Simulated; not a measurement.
# PdHg2F3Lu4Cd4, r2SCAN: a self-consistent calculation at fixed positions

Program: an electronic-structure code (development build), plane waves with its own PAW datasets. The cell is a stack of two films. It was generated, and needn't be a real material.

## Input

Lengths are in Å, energies in eV and positions fractional. Keys for the starting density, mixing and convergence are left out.

```yaml
crystal:
  lattice:
    - [3.595083, 0.0182, -0.000742]
    - [-0.019312, -3.954358, -0.03921]
    - [-0.004424, 0.220442, 22.287407]
  atoms:
    - { symbol: Pd, position: [0.497215, 0.211284, 0.05243] }
    - { symbol: Hg, position: [0.562069, 0.264777, 0.243539] }
    - { symbol: Hg, position: [0.998279, 0.731909, 0.114149] }
    - { symbol: F, position: [0.549888, 0.235351, 0.122126] }
    - { symbol: F, position: [0.989109, 0.72648, 0.233308] }
    - { symbol: F, position: [0.52001, 0.786025, 0.042036] }
    - { symbol: Lu, position: [0.252403, 0.187764, 0.432861] }
    - { symbol: Lu, position: [0.299272, 0.170849, 0.616088] }
    - { symbol: Lu, position: [0.31251, 0.143475, 0.775003] }
    - { symbol: Lu, position: [0.331865, 0.157132, 0.943949] }
    - { symbol: Cd, position: [0.729799, 0.703813, 0.340672] }
    - { symbol: Cd, position: [0.817551, 0.735665, 0.514404] }
    - { symbol: Cd, position: [0.754426, 0.78027, 0.672209] }
    - { symbol: Cd, position: [0.807084, 0.719508, 0.858785] }
kpoints:
  mp_grid: { grid: [5, 5, 1], shift: [0.5, 0.5, 0.5] }
magnetization:
  spin_polarized: false
scf:
  occupations: { method: fermi_dirac }
  lower_state_search: "off"
hamiltonian:
  pseudopotentials: { kind: paw }
  xc: r2scan
basis:
  ecutwfc: 500
```

## Result

- Free energy: -129109.0735 eV per cell, -9222.0767 eV per atom (its zero depends on the PAW datasets)
- Energy extrapolated to zero smearing: -129108.9294 eV per cell
- Valence electrons: 259
- k-points at the start of the run: 13
- Spin: not polarised

Electrons near each atom are the smooth valence density's integral over a sphere (radii in Å: Pd 1.40, Hg 1.40, F 0.96, Lu 1.40, Cd 1.40). The spheres may overlap, only waves up to 11 Å⁻¹ are summed, and the values aren't ionic charges.

| Atom | Electrons |
|---|---|
| Pd 1 | 19.52 |
| Hg 2 | 18.44 |
| Hg 3 | 18.58 |
| F 4 | 7.15 |
| F 5 | 6.66 |
| F 6 | 6.95 |
| Lu 7 | 22.67 |
| Lu 8 | 22.84 |
| Lu 9 | 22.68 |
| Lu 10 | 22.86 |
| Cd 11 | 18.64 |
| Cd 12 | 18.75 |
| Cd 13 | 18.98 |
| Cd 14 | 18.82 |

Long-wave Fourier components of the smooth valence density, as its integral over the cell times exp(-iG·r), in electrons:

| h k l | d, Å | Re | Im |
|---|---|---|---|
| 0 0 1 | 22.284 | 3.91 | 5.18 |
| 0 0 2 | 11.142 | 6.94 | -8.97 |
| 0 0 3 | 7.428 | 4.70 | -8.87 |
| 0 0 4 | 5.571 | -13.3 | -5.07 |
| 0 0 5 | 4.457 | -8.01 | -29.4 |
| 0 1 0 | 3.954 | 35.1 | -12.9 |
| 0 1 -1 | 3.906 | -2.29 | -34.0 |
| 0 1 1 | 3.880 | 6.57 | 14.7 |
| 0 1 -2 | 3.749 | 5.55 | -5.68 |
| 0 0 6 | 3.714 | -22.2 | 27.0 |
| 0 1 2 | 3.703 | 9.81 | -12.4 |
| 1 0 0 | 3.595 | -29.8 | -4.37 |
| 1 0 -1 | 3.549 | -39.4 | -5.33 |
| 1 0 1 | 3.549 | 2.87 | -5.15 |

This state isn't known to be the ground state.
